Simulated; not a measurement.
# MgRh6Bi4, r2SCAN: a self-consistent calculation at fixed positions

Program: an electronic-structure code (development build), plane waves with its own PAW datasets. The cell is a known structure type with other elements put in, at an estimated volume. It was generated, and needn't be a real material.

## Input

Lengths are in Å, energies in eV and positions fractional. Keys for the starting density, mixing and convergence are left out.

```yaml
crystal:
  lattice:
    - [3.950736, 6.842875, 0.0]
    - [-3.950736, 6.842875, 0.0]
    - [0.0, 0.0, 3.925199]
  atoms:
    - { symbol: Mg, position: [0.0, 0.0, 0.0] }
    - { symbol: Rh, position: [0.5346, 0.9308, 0.0] }
    - { symbol: Rh, position: [0.9308, 0.5346, 0.0] }
    - { symbol: Rh, position: [0.5346, 0.5346, 0.0] }
    - { symbol: Rh, position: [0.1939, 0.6122, 0.5] }
    - { symbol: Rh, position: [0.6122, 0.1939, 0.5] }
    - { symbol: Rh, position: [0.1939, 0.1939, 0.5] }
    - { symbol: Bi, position: [0.3333, 0.3334, 0.0] }
    - { symbol: Bi, position: [0.8133, 0.3734, 0.5] }
    - { symbol: Bi, position: [0.3734, 0.8133, 0.5] }
    - { symbol: Bi, position: [0.8133, 0.8133, 0.5] }
kpoints:
  mp_grid: { grid: [3, 3, 5], shift: [0.0, 0.0, 0.0] }
magnetization:
  spin_polarized: false
scf:
  occupations: { method: fermi_dirac }
  lower_state_search: "off"
hamiltonian:
  pseudopotentials: { kind: paw }
  xc: r2scan
basis:
  ecutwfc: 500
```

## Result

- Free energy: -90062.9653 eV per cell, -8187.5423 eV per atom (its zero depends on the PAW datasets)
- Energy extrapolated to zero smearing: -90062.8766 eV per cell
- Valence electrons: 172
- k-points at the start of the run: 12
- Spin: not polarised

Electrons near each atom are the smooth valence density's integral over a sphere (radii in Å: Mg 1.40, Rh 1.40, Bi 1.40). The spheres may overlap, only waves up to 11 Å⁻¹ are summed, and the values aren't ionic charges.

| Atom | Electrons |
|---|---|
| Mg 1 | 8.67 |
| Rh 2 | 16.29 |
| Rh 3 | 16.29 |
| Rh 4 | 16.29 |
| Rh 5 | 16.33 |
| Rh 6 | 16.33 |
| Rh 7 | 16.33 |
| Bi 8 | 13.10 |
| Bi 9 | 13.10 |
| Bi 10 | 13.10 |
| Bi 11 | 13.10 |

Long-wave Fourier components of the smooth valence density, as its integral over the cell times exp(-iG·r), in electrons:

| h k l | d, Å | Re | Im |
|---|---|---|---|
| 0 1 0 | 6.843 | -13.7 | -2.39 |
| 1 1 0 | 6.843 | -13.7 | 2.39 |
| 1 0 0 | 6.843 | -13.7 | -2.39 |
| 1 2 0 | 3.951 | -8.05 | -0.01 |
| 1 -1 0 | 3.951 | -8.05 | 0.01 |
| 2 1 0 | 3.951 | -8.05 | 0.00 |
| 0 0 1 | 3.925 | -12.2 | 0.00 |
| 0 2 0 | 3.421 | 3.14 | 1.35 |
| 2 2 0 | 3.421 | 3.13 | -1.34 |
| 2 0 0 | 3.421 | 3.13 | 1.34 |
| 0 1 1 | 3.405 | -9.38 | 6.84 |
| 0 1 -1 | 3.405 | -9.38 | 6.84 |
| 1 0 1 | 3.405 | -9.38 | 6.84 |
| 1 0 -1 | 3.405 | -9.38 | 6.84 |

This state isn't known to be the ground state.
